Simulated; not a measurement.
# Nb2P2S2, PBE: a self-consistent calculation at fixed positions

Program: an electronic-structure code (development build), plane waves with its own PAW datasets. The cell matches entry 4343765 of the Crystallography Open Database, at 0.980 times its volume per atom.

## Input

Lengths are in Å, energies in eV and positions fractional. Keys for the starting density, mixing and convergence are left out.

```yaml
crystal:
  lattice:
    - [0.0, 0.0, 4.692486]
    - [3.414342, 0.0, 0.0]
    - [1.707171, 5.899126, -2.346243]
  atoms:
    - { symbol: Nb, position: [0.6232, 0.8768, 0.2464] }
    - { symbol: Nb, position: [0.3768, 0.1232, 0.7536] }
    - { symbol: P, position: [0.235, 0.5, 0.0] }
    - { symbol: P, position: [0.765, 0.5, 0.0] }
    - { symbol: S, position: [0.212, 0.788, 0.424] }
    - { symbol: S, position: [0.788, 0.212, 0.576] }
kpoints:
  mp_grid: { grid: [4, 6, 3], shift: [0.5, 0.5, 0.0] }
magnetization:
  spin_polarized: false
scf:
  occupations: { method: fermi_dirac }
  lower_state_search: "off"
hamiltonian:
  pseudopotentials: { kind: paw }
  xc: pbe
basis:
  ecutwfc: 420
```

## Result

- Free energy: -12425.1228 eV per cell, -2070.8538 eV per atom (its zero depends on the PAW datasets)
- Energy extrapolated to zero smearing: -12425.0622 eV per cell
- Valence electrons: 48
- k-points at the start of the run: 36
- Spin: not polarised

Electrons near each atom are the smooth valence density's integral over a sphere (radii in Å: Nb 1.40, P 1.39, S 1.32). The spheres may overlap, only waves up to 11 Å⁻¹ are summed, and the values aren't ionic charges.

| Atom | Electrons |
|---|---|
| Nb 1 | 11.52 |
| Nb 2 | 11.52 |
| P 3 | 4.99 |
| P 4 | 4.99 |
| S 5 | 5.48 |
| S 6 | 5.48 |

Long-wave Fourier components of the smooth valence density, as its integral over the cell times exp(-iG·r), in electrons:

| h k l | d, Å | Re | Im |
|---|---|---|---|
| 0 0 1 | 5.899 | -0.44 | 0.00 |
| 1 0 0 | 4.360 | -10.8 | 0.00 |
| 1 0 -1 | 4.360 | -10.8 | 0.00 |
| 0 1 0 | 3.280 | 7.83 | 0.00 |
| 0 1 1 | 3.280 | 7.83 | 0.00 |
| 1 0 1 | 3.014 | 5.98 | 0.00 |
| 1 0 -2 | 3.014 | 5.98 | 0.00 |
| 0 0 2 | 2.950 | -6.83 | 0.00 |
| 1 1 0 | 2.761 | -8.04 | 0.00 |
| 1 -1 -1 | 2.761 | -8.04 | 0.00 |
| 0 1 2 | 2.578 | -12.4 | 0.00 |
| 0 1 -1 | 2.578 | -12.4 | 0.00 |
| 1 1 1 | 2.501 | -3.63 | 0.00 |
| 1 1 -1 | 2.501 | -3.63 | 0.00 |

This state isn't known to be the ground state.
